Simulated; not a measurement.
# InLa, PBE: a self-consistent calculation at fixed positions

Program: an electronic-structure code (development build), plane waves with its own PAW datasets. The cell is a known structure type with other elements put in, then strained and with its atoms displaced. It was generated, and needn't be a real material.

## Input

Lengths are in Å, energies in eV and positions fractional. Keys for the starting density, mixing and convergence are left out.

```yaml
crystal:
  lattice:
    - [3.973597, 0.015172, 0.024005]
    - [0.015172, 3.856692, -0.080696]
    - [0.024005, -0.080696, 3.956899]
  atoms:
    - { symbol: In, position: [0.468884, 0.551489, 0.53237] }
    - { symbol: La, position: [0.019256, 0.00693, 0.966522] }
kpoints:
  mp_grid: { grid: [5, 5, 5], shift: [0.0, 0.5, 0.0] }
magnetization:
  spin_polarized: false
scf:
  occupations: { method: fermi_dirac }
  lower_state_search: "off"
hamiltonian:
  pseudopotentials: { kind: paw }
  xc: pbe
basis:
  ecutwfc: 420
```

## Result

- Free energy: -11848.7589 eV per cell, -5924.3794 eV per atom (its zero depends on the PAW datasets)
- Energy extrapolated to zero smearing: -11848.7418 eV per cell
- Valence electrons: 24
- k-points at the start of the run: 63
- Spin: not polarised

Electrons near each atom are the smooth valence density's integral over a sphere (radii in Å: In 1.40, La 1.40). The spheres may overlap, only waves up to 11 Å⁻¹ are summed, and the values aren't ionic charges.

| Atom | Electrons |
|---|---|
| In 1 | 11.53 |
| La 2 | 8.24 |

Long-wave Fourier components of the smooth valence density, as its integral over the cell times exp(-iG·r), in electrons:

| h k l | d, Å | Re | Im |
|---|---|---|---|
| 1 0 0 | 3.973 | -3.31 | -2.56 |
| 0 0 1 | 3.954 | -3.39 | 3.15 |
| 0 1 0 | 3.854 | -3.02 | 2.70 |
| 1 0 1 | 2.820 | 10.6 | 0.25 |
| 0 1 -1 | 2.819 | 10.5 | -1.73 |
| 1 0 -1 | 2.786 | 9.71 | 1.63 |
| 1 1 0 | 2.778 | 10.3 | -1.45 |
| 1 -1 0 | 2.755 | 9.38 | 3.21 |
| 0 1 1 | 2.705 | 9.09 | -2.91 |
| 1 -1 1 | 2.302 | -3.08 | -1.45 |
| 1 1 -1 | 2.296 | -3.47 | -1.26 |
| 1 1 1 | 2.251 | -3.01 | 1.88 |
| 1 -1 -1 | 2.221 | -2.01 | -4.15 |
| 2 0 0 | 1.987 | 5.71 | 1.43 |

This state isn't known to be the ground state.
